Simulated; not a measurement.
# K2LiAlBe6, r2SCAN: a self-consistent calculation at fixed positions

Program: an electronic-structure code (development build), plane waves with its own PAW datasets. The cell is a known structure type with other elements put in, at an estimated volume. It was generated, and needn't be a real material.

## Input

Lengths are in Å, energies in eV and positions fractional. Keys for the starting density, mixing and convergence are left out.

```yaml
crystal:
  lattice:
    - [0.0, 3.808857, 3.808857]
    - [3.808857, 0.0, 3.808857]
    - [3.808857, 3.808857, 0.0]
  atoms:
    - { symbol: K, position: [0.25, 0.25, 0.25] }
    - { symbol: K, position: [0.75, 0.75, 0.75] }
    - { symbol: Li, position: [0.5, 0.5, 0.5] }
    - { symbol: Al, position: [0.0, 0.0, 0.0] }
    - { symbol: Be, position: [0.7689, 0.2311, 0.2311] }
    - { symbol: Be, position: [0.2311, 0.7689, 0.2311] }
    - { symbol: Be, position: [0.2311, 0.7689, 0.7689] }
    - { symbol: Be, position: [0.7689, 0.2311, 0.7689] }
    - { symbol: Be, position: [0.2311, 0.2311, 0.7689] }
    - { symbol: Be, position: [0.7689, 0.7689, 0.2311] }
kpoints:
  mp_grid: { grid: [4, 4, 4], shift: [0.0, 0.0, 0.0] }
magnetization:
  spin_polarized: false
scf:
  occupations: { method: fermi_dirac }
  lower_state_search: "off"
hamiltonian:
  pseudopotentials: { kind: paw }
  xc: r2scan
basis:
  ecutwfc: 500
```

## Result

- Free energy: -4367.2601 eV per cell, -436.7260 eV per atom (its zero depends on the PAW datasets)
- Energy extrapolated to zero smearing: -4367.2090 eV per cell
- Valence electrons: 36
- k-points at the start of the run: 8
- Spin: not polarised

Electrons near each atom are the smooth valence density's integral over a sphere (radii in Å: K 1.40, Li 1.40, Al 1.40, Be 1.31). The spheres may overlap, only waves up to 11 Å⁻¹ are summed, and the values aren't ionic charges.

| Atom | Electrons |
|---|---|
| K 1 | 8.27 |
| K 2 | 8.27 |
| Li 3 | 3.99 |
| Al 4 | 4.33 |
| Be 5 | 2.19 |
| Be 6 | 2.19 |
| Be 7 | 2.19 |
| Be 8 | 2.19 |
| Be 9 | 2.19 |
| Be 10 | 2.19 |

Long-wave Fourier components of the smooth valence density, as its integral over the cell times exp(-iG·r), in electrons:

| h k l | d, Å | Re | Im |
|---|---|---|---|
| 0 0 1 | 4.398 | -0.04 | 0.00 |
| 0 1 0 | 4.398 | -0.04 | 0.00 |
| 1 0 0 | 4.398 | -0.04 | 0.00 |
| 1 1 1 | 4.398 | -0.04 | 0.00 |
| 0 1 1 | 3.809 | -6.65 | 0.00 |
| 1 0 1 | 3.809 | -6.65 | 0.00 |
| 1 1 0 | 3.809 | -6.65 | 0.00 |
| 0 1 -1 | 2.693 | 10.7 | 0.00 |
| 1 0 -1 | 2.693 | 10.7 | 0.00 |
| 1 1 2 | 2.693 | 10.7 | 0.00 |
| 1 2 1 | 2.693 | 10.7 | 0.00 |
| 1 -1 0 | 2.693 | 10.7 | 0.00 |
| 2 1 1 | 2.693 | 10.7 | 0.00 |
| 0 1 2 | 2.297 | -1.63 | 0.00 |

This state isn't known to be the ground state.
